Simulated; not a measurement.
# In4Co2, LDA with spin-orbit coupling: a self-consistent calculation at fixed positions

Program: an electronic-structure code (development build), plane waves with its own PAW datasets. The cell is a known structure type with other elements put in, at an estimated volume. It was generated, and needn't be a real material.

## Input

Lengths are in Å, energies in eV and positions fractional. Keys for the starting density, mixing and convergence are left out.

```yaml
crystal:
  lattice:
    - [-3.147229, 3.147229, 2.698261]
    - [3.147229, -3.147229, 2.698261]
    - [3.147229, 3.147229, -2.698261]
  atoms:
    - { symbol: In, position: [0.658, 0.158, 0.816] }
    - { symbol: In, position: [0.158, 0.342, 0.5] }
    - { symbol: In, position: [0.342, 0.842, 0.184] }
    - { symbol: In, position: [0.842, 0.658, 0.5] }
    - { symbol: Co, position: [0.25, 0.25, 0.0] }
    - { symbol: Co, position: [0.75, 0.75, 0.0] }
kpoints:
  mp_grid: { grid: [5, 5, 4], shift: [0.5, 0.5, 0.0] }
magnetization:
  noncollinear: true
  spin_orbit: true
scf:
  occupations: { method: gaussian, width: 0.1337 }
hamiltonian:
  pseudopotentials: { kind: paw_fr }
  xc: lda
basis:
  ecutwfc: 420
```

## Result

- Free energy: -31961.8529 eV per cell, -5326.9755 eV per atom (its zero depends on the PAW datasets)
- Energy extrapolated to zero smearing: -31961.8336 eV per cell
- Valence electrons: 86
- k-points at the start of the run: 33
- Spin: spinor wavefunctions, with every site's spin moment under 0.01 μB

Electrons near each atom are the smooth valence density's integral over a sphere (radii in Å: In 1.40, Co 1.39). The spheres may overlap, only waves up to 11 Å⁻¹ are summed, and the values aren't ionic charges.

| Atom | Electrons |
|---|---|
| In 1 | 11.60 |
| In 2 | 11.60 |
| In 3 | 11.60 |
| In 4 | 11.60 |
| Co 5 | 16.65 |
| Co 6 | 16.65 |

Long-wave Fourier components of the smooth valence density, as the integral over the cell of the density times exp(-iG·r), in electrons:

| h k l | d, Å | Re | Im |
|---|---|---|---|
| 1 -1 0 | 4.451 | 17.7 | 0.00 |
| 0 0 1 | 4.451 | 17.7 | 0.00 |
| 1 -1 -1 | 3.147 | 13.2 | 0.00 |
| 1 -1 1 | 3.147 | 13.2 | 0.00 |
| 1 1 -1 | 2.698 | 3.53 | 0.00 |
| 0 1 1 | 2.496 | 19.2 | 0.00 |
| 1 0 1 | 2.496 | -19.2 | 0.00 |
| 1 0 -2 | 2.496 | 19.2 | 0.00 |
| 1 -2 0 | 2.496 | -19.2 | 0.00 |
| 1 -2 1 | 2.496 | 19.2 | 0.00 |
| 2 -1 0 | 2.496 | 19.2 | 0.00 |
| 2 -1 -1 | 2.496 | -19.2 | 0.00 |
| 0 1 -2 | 2.496 | -19.2 | 0.00 |
| 0 2 -1 | 2.307 | -28.2 | 0.00 |

This state isn't known to be the ground state.
